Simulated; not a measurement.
# Na2H6AlI6, r2SCAN: a self-consistent calculation at fixed positions

Program: an electronic-structure code (development build), plane waves with its own PAW datasets. The cell is a known structure type with other elements put in, then strained and with its atoms displaced. It was generated, and needn't be a real material.

## Input

Lengths are in Å, energies in eV and positions fractional. Keys for the starting density, mixing and convergence are left out.

```yaml
crystal:
  lattice:
    - [3.945041, 2.186609, 6.136856]
    - [-3.961372, 2.168207, 6.153812]
    - [-0.024103, -4.676616, 6.262207]
  atoms:
    - { symbol: Na, position: [0.332492, 0.334079, 0.328421] }
    - { symbol: Na, position: [0.667507, 0.665807, 0.672167] }
    - { symbol: H, position: [0.412443, 0.179614, 0.857334] }
    - { symbol: H, position: [0.858555, 0.4137, 0.171357] }
    - { symbol: H, position: [0.173008, 0.859101, 0.41437] }
    - { symbol: H, position: [0.592871, 0.822648, 0.144141] }
    - { symbol: H, position: [0.143926, 0.590316, 0.824757] }
    - { symbol: H, position: [0.824381, 0.13878, 0.594172] }
    - { symbol: Al, position: [0.998709, 0.997829, 0.99898] }
    - { symbol: I, position: [0.366865, 0.084455, 0.789009] }
    - { symbol: I, position: [0.788787, 0.368709, 0.081351] }
    - { symbol: I, position: [0.081457, 0.786897, 0.374415] }
    - { symbol: I, position: [0.62638, 0.922237, 0.208945] }
    - { symbol: I, position: [0.210226, 0.632674, 0.916158] }
    - { symbol: I, position: [0.917436, 0.21367, 0.629798] }
kpoints:
  mp_grid: { grid: [3, 3, 3], shift: [0.5, 0.0, 0.5] }
magnetization:
  spin_polarized: false
scf:
  occupations: { method: fermi_dirac, width: 0.0307 }
  lower_state_search: "off"
hamiltonian:
  pseudopotentials: { kind: paw }
  xc: r2scan
basis:
  ecutwfc: 500
```

## Result

- Free energy: -48758.1246 eV per cell, -3250.5416 eV per atom (its zero depends on the PAW datasets)
- Energy extrapolated to zero smearing: -48758.1136 eV per cell
- Valence electrons: 129
- k-points at the start of the run: 14
- Spin: not polarised

Electrons near each atom are the smooth valence density's integral over a sphere (radii in Å: Na 1.40, H 0.66, Al 1.40, I 1.40). The spheres may overlap, only waves up to 11 Å⁻¹ are summed, and the values aren't ionic charges.

| Atom | Electrons |
|---|---|
| Na 1 | 8.21 |
| Na 2 | 8.21 |
| H 3 | 0.98 |
| H 4 | 1.02 |
| H 5 | 1.04 |
| H 6 | 1.07 |
| H 7 | 1.06 |
| H 8 | 1.03 |
| Al 9 | 2.30 |
| I 10 | 15.53 |
| I 11 | 15.55 |
| I 12 | 15.55 |
| I 13 | 15.58 |
| I 14 | 15.58 |
| I 15 | 15.55 |

Long-wave Fourier components of the smooth valence density, as its integral over the cell times exp(-iG·r), in electrons:

| h k l | d, Å | Re | Im |
|---|---|---|---|
| 0 0 1 | 6.499 | 7.45 | 0.61 |
| 1 0 0 | 6.392 | 7.18 | -0.29 |
| 0 1 0 | 6.385 | 6.89 | -0.43 |
| 1 1 1 | 6.181 | 18.4 | 0.12 |
| 0 1 1 | 5.571 | 1.53 | -0.58 |
| 1 0 1 | 5.537 | 1.12 | 0.96 |
| 1 1 0 | 5.422 | 1.74 | 0.10 |
| 1 0 -1 | 3.963 | -20.4 | -0.30 |
| 1 -1 0 | 3.953 | -20.5 | -0.51 |
| 0 1 -1 | 3.947 | -18.9 | -0.03 |
| 1 1 2 | 3.902 | -11.1 | 0.65 |
| 1 2 1 | 3.813 | -11.9 | -0.12 |
| 2 1 1 | 3.805 | -11.5 | -0.18 |
| 1 -1 -1 | 3.386 | -20.1 | -0.41 |

This state isn't known to be the ground state.
